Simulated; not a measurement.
# Al2BiAg3, PBE: a self-consistent calculation at fixed positions

Program: an electronic-structure code (development build), plane waves with its own PAW datasets. The cell is a known structure type with other elements put in, at an estimated volume. It was generated, and needn't be a real material.

## Input

Lengths are in Å, energies in eV and positions fractional. Keys for the starting density, mixing and convergence are left out.

```yaml
crystal:
  lattice:
    - [2.795616, 4.842147, 0.0]
    - [-2.795616, 4.842147, 0.0]
    - [0.0, 0.0, 4.54231]
  atoms:
    - { symbol: Al, position: [0.3333, 0.3334, 0.0] }
    - { symbol: Al, position: [0.6666, 0.6667, 0.0] }
    - { symbol: Bi, position: [0.0, 0.0, 0.0] }
    - { symbol: Ag, position: [0.5, 0.5, 0.5] }
    - { symbol: Ag, position: [0.5, 0.0, 0.5] }
    - { symbol: Ag, position: [0.0, 0.5, 0.5] }
kpoints:
  mp_grid: { grid: [4, 4, 4], shift: [0.0, 0.0, 0.5] }
magnetization:
  spin_polarized: false
scf:
  occupations: { method: fermi_dirac }
  lower_state_search: "off"
hamiltonian:
  pseudopotentials: { kind: paw }
  xc: pbe
basis:
  ecutwfc: 420
```

## Result

- Free energy: -36243.0533 eV per cell, -6040.5089 eV per atom (its zero depends on the PAW datasets)
- Energy extrapolated to zero smearing: -36243.0188 eV per cell
- Valence electrons: 78
- k-points at the start of the run: 14
- Spin: not polarised

Electrons near each atom are the smooth valence density's integral over a sphere (radii in Å: Al 1.40, Bi 1.40, Ag 1.40). The spheres may overlap, only waves up to 11 Å⁻¹ are summed, and the values aren't ionic charges.

| Atom | Electrons |
|---|---|
| Al 1 | 1.96 |
| Al 2 | 1.96 |
| Bi 3 | 12.72 |
| Ag 4 | 18.14 |
| Ag 5 | 18.14 |
| Ag 6 | 18.14 |

Long-wave Fourier components of the smooth valence density, as its integral over the cell times exp(-iG·r), in electrons:

| h k l | d, Å | Re | Im |
|---|---|---|---|
| 0 1 0 | 4.842 | -6.23 | 0.00 |
| 1 0 0 | 4.842 | -6.23 | 0.00 |
| 1 1 0 | 4.842 | -6.22 | 0.00 |
| 0 0 1 | 4.542 | -33.2 | 0.00 |
| 0 1 1 | 3.313 | 21.5 | 0.00 |
| 0 1 -1 | 3.313 | 21.5 | 0.00 |
| 1 0 1 | 3.313 | 21.5 | 0.00 |
| 1 0 -1 | 3.313 | 21.5 | 0.00 |
| 1 1 1 | 3.313 | 21.5 | 0.00 |
| 1 1 -1 | 3.313 | 21.5 | 0.00 |
| 1 -1 0 | 2.796 | -4.05 | 0.00 |
| 1 2 0 | 2.796 | -4.05 | 0.00 |
| 2 1 0 | 2.796 | -4.05 | 0.00 |
| 0 2 0 | 2.421 | 37.3 | 0.00 |

This state isn't known to be the ground state.
